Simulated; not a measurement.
# Pb4As2O6Cl4, r2SCAN: a self-consistent calculation at fixed positions

Program: an electronic-structure code (development build), plane waves with its own PAW datasets. The cell is a known structure type with other elements put in, at an estimated volume, with no exact symmetry. It was generated, and needn't be a real material.

## Input

Lengths are in Å, energies in eV and positions fractional. Keys for the starting density, mixing and convergence are left out.

```yaml
crystal:
  lattice:
    - [6.38307414, 0.08164785, 0.02554026]
    - [0.07037502, 5.52985874, 0.03194136]
    - [-0.07441492, 0.05229619, 9.40274463]
  atoms:
    - { symbol: Pb, position: [0.277615, 0.259639, 0.443196] }
    - { symbol: Pb, position: [0.720836, 0.724077, 0.557331] }
    - { symbol: Pb, position: [0.534532, 0.239325, 0.837114] }
    - { symbol: Pb, position: [0.46237, 0.757002, 0.17137] }
    - { symbol: As, position: [0.778931, 0.244078, 0.315982] }
    - { symbol: As, position: [0.2124, 0.735262, 0.684861] }
    - { symbol: O, position: [0.73428, 0.247922, 0.126612] }
    - { symbol: O, position: [0.25834, 0.74941, 0.876927] }
    - { symbol: O, position: [0.599238, 0.005259, 0.352452] }
    - { symbol: O, position: [0.396481, 0.519174, 0.647549] }
    - { symbol: O, position: [0.388993, 0.99929, 0.644433] }
    - { symbol: O, position: [0.592867, 0.487902, 0.356151] }
    - { symbol: Cl, position: [0.242395, 0.236273, 0.090267] }
    - { symbol: Cl, position: [0.779733, 0.751114, 0.902482] }
    - { symbol: Cl, position: [0.886735, 0.23926, 0.667319] }
    - { symbol: Cl, position: [0.118077, 0.749218, 0.332707] }
kpoints:
  mp_grid: { grid: [3, 3, 2], shift: [0.5, 0.5, 0.5] }
magnetization:
  spin_polarized: false
scf:
  occupations: { method: fermi_dirac }
  lower_state_search: "off"
hamiltonian:
  pseudopotentials: { kind: paw }
  xc: r2scan
basis:
  ecutwfc: 500
```

## Result

- Free energy: -65160.1112 eV per cell, -4072.5070 eV per atom (its zero depends on the PAW datasets)
- Energy extrapolated to zero smearing: -65159.9558 eV per cell
- Valence electrons: 150
- k-points at the start of the run: 9
- Spin: not polarised

Electrons near each atom are the smooth valence density's integral over a sphere (radii in Å: Pb 1.40, As 1.40, O 0.95, Cl 1.28). The spheres may overlap, only waves up to 11 Å⁻¹ are summed, and the values aren't ionic charges.

| Atom | Electrons |
|---|---|
| Pb 1 | 11.77 |
| Pb 2 | 11.76 |
| Pb 3 | 11.73 |
| Pb 4 | 11.78 |
| As 5 | 15.01 |
| As 6 | 15.10 |
| O 7 | 5.54 |
| O 8 | 5.51 |
| O 9 | 5.71 |
| O 10 | 5.80 |
| O 11 | 5.64 |
| O 12 | 5.72 |
| Cl 13 | 6.12 |
| Cl 14 | 6.10 |
| Cl 15 | 6.21 |
| Cl 16 | 6.23 |

Long-wave Fourier components of the smooth valence density, as its integral over the cell times exp(-iG·r), in electrons:

| h k l | d, Å | Re | Im |
|---|---|---|---|
| 0 0 1 | 9.402 | -24.0 | -0.09 |
| 1 0 0 | 6.381 | -29.9 | -0.99 |
| 0 1 0 | 5.528 | -0.90 | -0.04 |
| 1 0 -1 | 5.290 | -18.3 | -1.89 |
| 1 0 1 | 5.270 | 14.5 | 1.99 |
| 0 1 1 | 4.789 | -13.9 | -2.04 |
| 0 1 -1 | 4.742 | 20.3 | 1.34 |
| 0 0 2 | 4.701 | -18.1 | 0.73 |
| 1 1 0 | 4.232 | 15.8 | 1.77 |
| 1 -1 0 | 4.127 | -16.4 | -0.89 |
| 1 1 1 | 3.868 | -6.99 | 0.42 |
| 1 1 -1 | 3.851 | 17.1 | 1.70 |
| 1 -1 -1 | 3.794 | -18.7 | -1.42 |
| 1 0 -2 | 3.792 | 17.0 | 0.31 |

This state isn't known to be the ground state.
